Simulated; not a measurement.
# Sn4Hf2, r2SCAN: a self-consistent calculation at fixed positions

Program: an electronic-structure code (development build), plane waves with its own PAW datasets. The cell is a known structure type with other elements put in, at an estimated volume. It was generated, and needn't be a real material.

## Input

Lengths are in Å, energies in eV and positions fractional. Keys for the starting density, mixing and convergence are left out.

```yaml
crystal:
  lattice:
    - [4.169142, 0.0, 0.0]
    - [2.084571, -8.271295, 0.0]
    - [0.0, 0.0, -4.133945]
  atoms:
    - { symbol: Sn, position: [0.441, 0.118, 0.75] }
    - { symbol: Sn, position: [0.559, 0.882, 0.25] }
    - { symbol: Hf, position: [0.106, 0.788, 0.75] }
    - { symbol: Hf, position: [0.894, 0.212, 0.25] }
    - { symbol: Sn, position: [0.75, 0.5, 0.75] }
    - { symbol: Sn, position: [0.25, 0.5, 0.25] }
kpoints:
  mp_grid: { grid: [5, 2, 4], shift: [0.5, 0.0, 0.0] }
magnetization:
  spin_polarized: false
scf:
  occupations: { method: fermi_dirac }
  lower_state_search: "off"
hamiltonian:
  pseudopotentials: { kind: paw }
  xc: r2scan
basis:
  ecutwfc: 500
```

## Result

- Free energy: -55621.7297 eV per cell, -9270.2883 eV per atom (its zero depends on the PAW datasets)
- Energy extrapolated to zero smearing: -55621.7027 eV per cell
- Valence electrons: 108
- k-points at the start of the run: 18
- Spin: not polarised

Electrons near each atom are the smooth valence density's integral over a sphere (radii in Å: Sn 1.40, Hf 1.40). The spheres may overlap, only waves up to 11 Å⁻¹ are summed, and the values aren't ionic charges.

| Atom | Electrons |
|---|---|
| Sn 1 | 12.41 |
| Sn 2 | 12.41 |
| Hf 3 | 23.80 |
| Hf 4 | 23.80 |
| Sn 5 | 12.36 |
| Sn 6 | 12.36 |

Long-wave Fourier components of the smooth valence density, as the integral over the cell of the density times exp(-iG·r), in electrons:

| h k l | d, Å | Re | Im |
|---|---|---|---|
| 0 1 0 | 8.271 | 4.75 | 0.00 |
| 0 2 0 | 4.136 | -14.3 | 0.00 |
| 1 0 0 | 4.043 | 13.2 | 0.00 |
| 1 1 0 | 4.043 | 13.2 | 0.00 |
| 0 1 1 | 3.698 | -25.0 | 0.00 |
| 0 1 -1 | 3.698 | 25.0 | 0.00 |
| 1 2 0 | 3.326 | -23.2 | 0.00 |
| 1 -1 0 | 3.326 | -23.2 | 0.00 |
| 0 2 1 | 2.924 | 0.41 | 0.00 |
| 0 2 -1 | 2.924 | -0.41 | 0.00 |
| 1 0 1 | 2.890 | 10.7 | 0.00 |
| 1 0 -1 | 2.890 | -10.7 | 0.00 |
| 1 1 1 | 2.890 | -10.7 | 0.00 |
| 1 1 -1 | 2.890 | 10.7 | 0.00 |

This state isn't known to be the ground state.
